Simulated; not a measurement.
# SrCu2Bi2, a composed functional: a self-consistent calculation at fixed positions

Program: an electronic-structure code (development build), plane waves with its own PAW datasets. The cell is a known structure type with other elements put in, at an estimated volume. It was generated, and needn't be a real material.

## Input

Lengths are in Å, energies in eV and positions fractional. Keys for the starting density, mixing and convergence are left out.

```yaml
crystal:
  lattice:
    - [2.264352, 3.92197, 0.0]
    - [-2.264352, 3.92197, 0.0]
    - [0.0, 0.0, 7.522516]
  atoms:
    - { symbol: Sr, position: [0.0, 0.0, 0.0] }
    - { symbol: Cu, position: [0.3333, 0.3334, 0.6308], spin: 1.0 }
    - { symbol: Cu, position: [0.6667, 0.6666, 0.3692], spin: 1.0 }
    - { symbol: Bi, position: [0.3333, 0.3334, 0.2508] }
    - { symbol: Bi, position: [0.6667, 0.6666, 0.7492] }
kpoints:
  mp_grid: { grid: [3, 3, 1], shift: [0, 0, 0] }
magnetization:
  spin_polarized: true
scf:
  occupations: { method: fermi_dirac }
hamiltonian:
  pseudopotentials: { kind: paw }
  xc:
    exchange: pbe
    correlation: pbe
    exx: [{ coeff: 0.18, omega: 0.721 }, { coeff: 0.074 }]
basis:
  ecutwfc: 420
```

## Result

The hybrid ran on the mesh above. Its free energy and density were then corrected to a 5×5×3 mesh, by adding the change that a PBE run showed between the two meshes.

- Free energy: -41591.6624 eV per cell, -8318.3325 eV per atom (its zero depends on the PAW datasets)
- Valence electrons: 78
- k-points at the start of the run: 4
- Spin: collinear, with every site's spin moment under 0.01 μB

Electrons near each atom are the smooth valence density's integral over a sphere (radii in Å: Sr 1.40, Cu 1.40, Bi 1.40). The spheres may overlap, only waves up to 11 Å⁻¹ are summed, and the values aren't ionic charges.

| Atom | Electrons |
|---|---|
| Sr 1 | 8.12 |
| Cu 2 | 18.32 |
| Cu 3 | 18.32 |
| Bi 4 | 12.96 |
| Bi 5 | 12.96 |

Long-wave Fourier components of the smooth valence density, as its integral over the cell times exp(-iG·r), in electrons:

| h k l | d, Å | Re | Im |
|---|---|---|---|
| 0 0 1 | 7.522 | -16.3 | 0.00 |
| 0 1 0 | 3.922 | -20.2 | 0.00 |
| 1 0 0 | 3.922 | -20.2 | 0.00 |
| 1 1 0 | 3.922 | -20.2 | 0.00 |
| 0 0 2 | 3.761 | -15.9 | 0.00 |
| 0 1 1 | 3.478 | 19.8 | 0.00 |
| 0 1 -1 | 3.478 | 12.0 | 0.00 |
| 1 1 1 | 3.478 | 12.0 | 0.00 |
| 1 1 -1 | 3.478 | 19.7 | 0.00 |
| 1 0 1 | 3.478 | 19.7 | 0.00 |
| 1 0 -1 | 3.478 | 12.0 | 0.00 |
| 0 1 2 | 2.715 | -11.8 | 0.00 |
| 0 1 -2 | 2.715 | 36.0 | 0.00 |
| 1 1 2 | 2.715 | 36.0 | 0.00 |

This state isn't known to be the ground state.
